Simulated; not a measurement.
# Er4In2, PBE: a self-consistent calculation at fixed positions

Program: an electronic-structure code (development build), plane waves with its own PAW datasets. The cell matches entry 1524048 of the Crystallography Open Database, at 0.978 times its volume per atom.

## Input

Lengths are in Å, energies in eV and positions fractional. Keys for the starting density, mixing and convergence are left out.

```yaml
crystal:
  lattice:
    - [5.25551019, 0.0, 0.0]
    - [-2.6277551, 4.55140086, 0.0]
    - [0.0, 0.0, 6.53092673]
  atoms:
    - { symbol: Er, position: [0.0, 0.0, 0.0], spin: 3.0 }
    - { symbol: Er, position: [0.0, 0.0, 0.5], spin: 3.0 }
    - { symbol: Er, position: [0.3333, 0.6667, 0.75], spin: 3.0 }
    - { symbol: Er, position: [0.6666, 0.3333, 0.25], spin: 3.0 }
    - { symbol: In, position: [0.3333, 0.6667, 0.25] }
    - { symbol: In, position: [0.6666, 0.3333, 0.75] }
kpoints:
  mp_grid: { grid: [4, 4, 3], shift: [0.0, 0.0, 0.5] }
magnetization:
  spin_polarized: true
scf:
  occupations: { method: cold, width: 0.1767 }
hamiltonian:
  pseudopotentials: { kind: paw }
  xc: pbe
basis:
  ecutwfc: 420
```

## Result

- Free energy: -59546.7067 eV per cell, -9924.4511 eV per atom (its zero depends on the PAW datasets)
- Energy extrapolated to zero smearing: -59546.6570 eV per cell
- Valence electrons: 114
- k-points at the start of the run: 26 (the crystal's symmetry wasn't imposed)
- Spin: collinear
- Total spin moment of the cell: about 10.4 μB

Electrons near each atom are the smooth valence density's integral over a sphere (radii in Å: Er 1.40, In 1.40). The spheres may overlap, only waves up to 11 Å⁻¹ are summed, and the values aren't ionic charges. The spin moments are the program's own, from other spheres that don't overlap.

| Atom | Electrons | Spin moment, μB |
|---|---|---|
| Er 1 | 19.95 | 2.53 |
| Er 2 | 19.95 | 2.53 |
| Er 3 | 19.98 | 2.57 |
| Er 4 | 19.98 | 2.57 |
| In 5 | 11.65 | 0.02 |
| In 6 | 11.65 | 0.02 |

Long-wave Fourier components of the smooth valence density, as its integral over the cell times exp(-iG·r), in electrons:

| h k l | d, Å | Re | Im |
|---|---|---|---|
| 1 -1 0 | 4.551 | 7.71 | -0.01 |
| 1 0 0 | 4.551 | 7.71 | -0.01 |
| 0 1 0 | 4.551 | 7.73 | 0.00 |
| 1 -1 1 | 3.734 | -12.7 | 0.00 |
| 1 -1 -1 | 3.734 | 12.7 | 0.00 |
| 1 0 1 | 3.734 | 12.7 | 0.00 |
| 1 0 -1 | 3.734 | -12.7 | 0.00 |
| 0 1 1 | 3.734 | -12.7 | 0.00 |
| 0 1 -1 | 3.734 | 12.7 | 0.00 |
| 0 0 2 | 3.265 | -16.4 | 0.00 |
| 1 -1 2 | 2.653 | 46.4 | 0.01 |
| 1 -1 -2 | 2.653 | 46.4 | 0.01 |
| 1 0 2 | 2.653 | 46.4 | 0.01 |
| 1 0 -2 | 2.653 | 46.4 | 0.01 |

This state isn't known to be the ground state. An open f shell has many self-consistent states, and a run often ends in a higher one.
